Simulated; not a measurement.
# Fe2Sb2, r2SCAN +U: a self-consistent calculation at fixed positions

Program: an electronic-structure code (development build), plane waves with its own PAW datasets. The cell is a slab in vacuum. It was generated, and needn't be a real material.

## Input

Lengths are in Å, energies in eV and positions fractional. Keys for the starting density, mixing and convergence are left out.

```yaml
crystal:
  lattice:
    - [6.658684, 0.0, 0.0]
    - [1.417814, -3.753072, 0.0]
    - [0.0, 0.0, 11.007262]
  atoms:
    - { symbol: Fe, position: [0.752327, 0.713444, 0.201497], spin: 4.0 }
    - { symbol: Fe, position: [0.41692, 0.906562, 0.082227], spin: 4.0 }
    - { symbol: Sb, position: [0.129069, 0.51143, 0.097162], spin: 0.0 }
    - { symbol: Sb, position: [0.670562, 0.274413, 0.062208], spin: 0.0 }
kpoints:
  mp_grid: { grid: [3, 5, 1], shift: [0.5, 0.0, 0.0] }
magnetization:
  spin_polarized: true
  magnetic_field: 7.83
scf:
  occupations: { method: fermi_dirac }
hamiltonian:
  pseudopotentials: { kind: paw }
  xc: r2scan
  hubbard:
    projectors: all-electron-ortho-atomic
    sites: [{ species: Fe, l: d, u_eff: 1.4 }]
basis:
  ecutwfc: 500
```

## Result

- Free energy: -21964.8640 eV per cell, -5491.2160 eV per atom (its zero depends on the PAW datasets)
- Energy extrapolated to zero smearing: -21964.8262 eV per cell
- Valence electrons: 62
- k-points at the start of the run: 8
- Spin: collinear
- Total spin moment of the cell: about 6.0 μB

Electrons near each atom are the smooth valence density's integral over a sphere (radii in Å: Fe 1.40, Sb 1.40). The spheres may overlap, only waves up to 11 Å⁻¹ are summed, and the values aren't ionic charges. The spin moments are the program's own, from other spheres that don't overlap.

| Atom | Electrons | Spin moment, μB |
|---|---|---|
| Fe 1 | 15.31 | 3.11 |
| Fe 2 | 15.46 | 2.98 |
| Sb 3 | 13.11 | -0.11 |
| Sb 4 | 13.27 | -0.09 |

Long-wave Fourier components of the smooth valence density, as its integral over the cell times exp(-iG·r), in electrons:

| h k l | d, Å | Re | Im |
|---|---|---|---|
| 0 0 1 | 11.007 | 43.1 | -36.1 |
| 1 0 0 | 6.229 | -9.66 | 9.14 |
| 0 0 2 | 5.504 | 8.74 | -41.0 |
| 1 0 1 | 5.421 | -0.20 | 4.14 |
| 1 0 -1 | 5.421 | -18.0 | -2.35 |
| 1 0 2 | 4.124 | -5.71 | -3.56 |
| 1 0 -2 | 4.124 | -8.48 | -16.2 |
| 1 1 0 | 3.877 | -14.9 | -2.35 |
| 0 1 0 | 3.753 | -4.34 | 9.64 |
| 0 0 3 | 3.669 | -8.61 | -24.3 |
| 1 1 1 | 3.657 | -7.18 | 13.6 |
| 1 1 -1 | 3.657 | -2.75 | -15.3 |
| 0 1 1 | 3.552 | 9.87 | 4.90 |
| 0 1 -1 | 3.552 | -13.0 | -2.94 |

This state isn't known to be the ground state.
